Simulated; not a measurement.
# C3H4, a composed functional: a self-consistent calculation at fixed positions

Program: an electronic-structure code (development build), plane waves with its own PAW datasets. The system is an isolated atom, molecule or cluster in a periodic box.

## Input

Lengths are in Å, energies in eV and positions fractional. Keys for the starting density, mixing and convergence are left out.

```yaml
crystal:
  lattice:
    - [15.794127, 0.0, 0.0]
    - [0.0, 13.585464, 0.0]
    - [0.0, 0.0, 14.655184]
  atoms:
    - { symbol: C, position: [0.493834491, 0.527618108, 0.514409086] }
    - { symbol: C, position: [0.432850712, 0.541151588, 0.548735191] }
    - { symbol: C, position: [0.574790649, 0.498360996, 0.456354178] }
    - { symbol: H, position: [0.374373448, 0.562603333, 0.596531717] }
    - { symbol: H, position: [0.555607875, 0.435237397, 0.412440414] }
    - { symbol: H, position: [0.580572429, 0.564762603, 0.403468283] }
    - { symbol: H, position: [0.625626552, 0.48887445, 0.499298757] }
kpoints:
  mp_grid: { grid: [1, 1, 1], shift: [0.0, 0.0, 0.0] }
magnetization:
  spin_polarized: false
scf:
  occupations: { method: fermi_dirac }
  lower_state_search: "off"
hamiltonian:
  pseudopotentials: { kind: paw }
  xc: { exchange: r2scan, correlation: pbesol }
basis:
  ecutwfc: 500
```

## Result

- Free energy: -819.2660 eV per cell, -117.0380 eV per atom (its zero depends on the PAW datasets)
- Energy extrapolated to zero smearing: -819.2660 eV per cell
- Valence electrons: 16
- k-points at the start of the run: 1
- Spin: not polarised

Electrons near each atom are the smooth valence density's integral over a sphere (radii in Å: C 1.06, H 0.66). The spheres may overlap, only waves up to 11 Å⁻¹ are summed, and the values aren't ionic charges.

| Atom | Electrons |
|---|---|
| C 1 | 4.76 |
| C 2 | 4.72 |
| C 3 | 4.46 |
| H 4 | 0.71 |
| H 5 | 0.85 |
| H 6 | 0.77 |
| H 7 | 0.96 |

Long-wave Fourier components of the smooth valence density, as its integral over the cell times exp(-iG·r), in electrons:

| h k l | d, Å | Re | Im |
|---|---|---|---|
| 1 0 0 | 15.794 | -14.2 | 0.79 |
| 0 0 1 | 14.655 | -14.8 | -0.02 |
| 0 1 0 | 13.585 | -15.2 | 1.94 |
| 1 0 1 | 10.743 | 14.9 | -0.72 |
| 1 0 -1 | 10.743 | 11.5 | -0.80 |
| 1 1 0 | 10.300 | 14.1 | -2.54 |
| 1 -1 0 | 10.300 | 12.8 | 0.92 |
| 0 1 1 | 9.963 | 13.6 | -1.75 |
| 0 1 -1 | 9.963 | 14.6 | -1.82 |
| 1 1 1 | 8.427 | -14.3 | 2.60 |
| 1 1 -1 | 8.427 | -12.0 | 2.16 |
| 1 -1 1 | 8.427 | -14.0 | -1.12 |
| 1 -1 -1 | 8.427 | -9.84 | -0.50 |
| 2 0 0 | 7.897 | 9.66 | -1.23 |

This state isn't known to be the ground state.
